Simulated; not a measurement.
# O2Na5SeIr, PBE: a self-consistent calculation at fixed positions

Program: an electronic-structure code (development build), plane waves with its own PAW datasets. The cell is a known structure type with other elements put in, then strained and with its atoms displaced. It was generated, and needn't be a real material.

## Input

Lengths are in Å, energies in eV and positions fractional. Keys for the starting density, mixing and convergence are left out.

```yaml
crystal:
  lattice:
    - [4.596702, 0.072324, -0.011808]
    - [0.072324, 4.707357, 0.018475]
    - [-0.020982, 0.032827, 8.213512]
  atoms:
    - { symbol: O, position: [0.003163, 0.002023, 0.222899] }
    - { symbol: O, position: [0.997792, 0.005582, 0.779452] }
    - { symbol: Na, position: [0.998297, 0.500702, 0.256514] }
    - { symbol: Na, position: [0.498683, 0.998862, 0.259848] }
    - { symbol: Na, position: [0.994304, 0.498678, 0.741147] }
    - { symbol: Na, position: [0.501724, 0.004093, 0.743848] }
    - { symbol: Se, position: [0.505034, 0.495644, 0.500667] }
    - { symbol: Na, position: [0.007312, 0.003827, 0.502015] }
    - { symbol: Ir, position: [0.995954, 0.003924, 0.004032] }
kpoints:
  mp_grid: { grid: [4, 4, 3], shift: [0.5, 0.0, 0.5] }
magnetization:
  spin_polarized: false
scf:
  occupations: { method: fermi_dirac }
  lower_state_search: "off"
hamiltonian:
  pseudopotentials: { kind: paw }
  xc: pbe
basis:
  ecutwfc: 420
```

## Result

- Free energy: -25974.3970 eV per cell, -2886.0441 eV per atom (its zero depends on the PAW datasets)
- Energy extrapolated to zero smearing: -25974.2621 eV per cell
- Valence electrons: 90
- k-points at the start of the run: 24
- Spin: not polarised

Electrons near each atom are the smooth valence density's integral over a sphere (radii in Å: O 0.95, Na 1.40, Se 1.40, Ir 1.40). The spheres may overlap, only waves up to 11 Å⁻¹ are summed, and the values aren't ionic charges.

| Atom | Electrons |
|---|---|
| O 1 | 5.77 |
| O 2 | 5.73 |
| Na 3 | 8.35 |
| Na 4 | 8.38 |
| Na 5 | 8.34 |
| Na 6 | 8.38 |
| Se 7 | 15.03 |
| Na 8 | 8.38 |
| Ir 9 | 16.51 |

Long-wave Fourier components of the smooth valence density, as its integral over the cell times exp(-iG·r), in electrons:

| h k l | d, Å | Re | Im |
|---|---|---|---|
| 0 0 1 | 8.213 | -7.43 | -0.23 |
| 0 1 0 | 4.705 | 18.4 | -1.33 |
| 1 0 0 | 4.595 | 18.3 | 0.77 |
| 0 0 2 | 4.107 | -6.11 | -0.67 |
| 0 1 1 | 4.097 | 20.4 | -0.08 |
| 0 1 -1 | 4.069 | 19.4 | 0.46 |
| 1 0 -1 | 4.019 | 20.3 | 0.52 |
| 1 0 1 | 4.001 | 19.2 | -0.06 |
| 1 1 0 | 3.340 | 11.3 | -0.99 |
| 1 -1 0 | 3.238 | 10.8 | -0.50 |
| 0 1 2 | 3.106 | -2.92 | -0.33 |
| 1 1 1 | 3.096 | -5.04 | 0.38 |
| 1 1 -1 | 3.092 | -4.76 | 0.62 |
| 0 1 -2 | 3.082 | -2.89 | -0.40 |

This state isn't known to be the ground state.
